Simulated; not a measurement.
# ReTi, r2SCAN +U with spin-orbit coupling: a self-consistent calculation at fixed positions

Program: an electronic-structure code (development build), plane waves with its own PAW datasets. The cell matches entry 1523516 of the Crystallography Open Database, at 0.979 times its volume per atom.

## Input

Lengths are in Å, energies in eV and positions fractional. Keys for the starting density, mixing and convergence are left out.

```yaml
crystal:
  lattice:
    - [3.096388, 0.0, 0.0]
    - [0.0, 3.096388, 0.0]
    - [0.0, 0.0, 3.096388]
  atoms:
    - { symbol: Re, position: [0.0, 0.0, 0.0] }
    - { symbol: Ti, position: [0.5, 0.5, 0.5] }
kpoints:
  mp_grid: { grid: [6, 6, 6], shift: [0.0, 0.0, 0.0] }
magnetization:
  noncollinear: true
  spin_orbit: true
scf:
  occupations: { method: fermi_dirac, width: 0.0241 }
hamiltonian:
  pseudopotentials: { kind: paw_fr }
  xc: r2scan
  hubbard:
    projectors: all-electron-ortho-atomic
    sites: [{ species: Re, l: d, u: 6.33, j: 0.67 }]
basis:
  ecutwfc: 500
```

## Result

- Free energy: -13354.6238 eV per cell, -6677.3119 eV per atom (its zero depends on the PAW datasets)
- Energy extrapolated to zero smearing: -13354.6227 eV per cell
- Valence electrons: 27
- k-points at the start of the run: 20
- Spin: spinor wavefunctions, with every site's spin moment under 0.01 μB

Electrons near each atom are the smooth valence density's integral over a sphere (radii in Å: Re 1.40, Ti 1.40). The spheres may overlap, only waves up to 11 Å⁻¹ are summed, and the values aren't ionic charges.

| Atom | Electrons |
|---|---|
| Re 1 | 13.90 |
| Ti 2 | 11.33 |

Eigenvalues of the Hubbard occupation matrices (spin and orbital together):

- Re 1 5d: 0.47 0.47 0.47 0.47 0.55 0.55 0.82 0.82 0.82 0.82

Long-wave Fourier components of the smooth valence density, as its integral over the cell times exp(-iG·r), in electrons:

| h k l | d, Å | Re | Im |
|---|---|---|---|
| 0 0 1 | 3.096 | 1.10 | 0.00 |
| 0 1 0 | 3.096 | 1.10 | 0.00 |
| 1 0 0 | 3.096 | 1.10 | 0.00 |
| 0 1 1 | 2.189 | 10.7 | 0.00 |
| 0 1 -1 | 2.189 | 10.7 | 0.00 |
| 1 0 1 | 2.189 | 10.7 | 0.00 |
| 1 0 -1 | 2.189 | 10.7 | 0.00 |
| 1 1 0 | 2.189 | 10.7 | 0.00 |
| 1 -1 0 | 2.189 | 10.7 | 0.00 |
| 1 1 1 | 1.788 | -0.46 | 0.00 |
| 1 1 -1 | 1.788 | -0.46 | 0.00 |
| 1 -1 1 | 1.788 | -0.46 | 0.00 |
| 1 -1 -1 | 1.788 | -0.46 | 0.00 |
| 0 0 2 | 1.548 | 5.58 | 0.00 |

A later search on this cell and these settings reached a lower state, so the state above isn't the ground state.
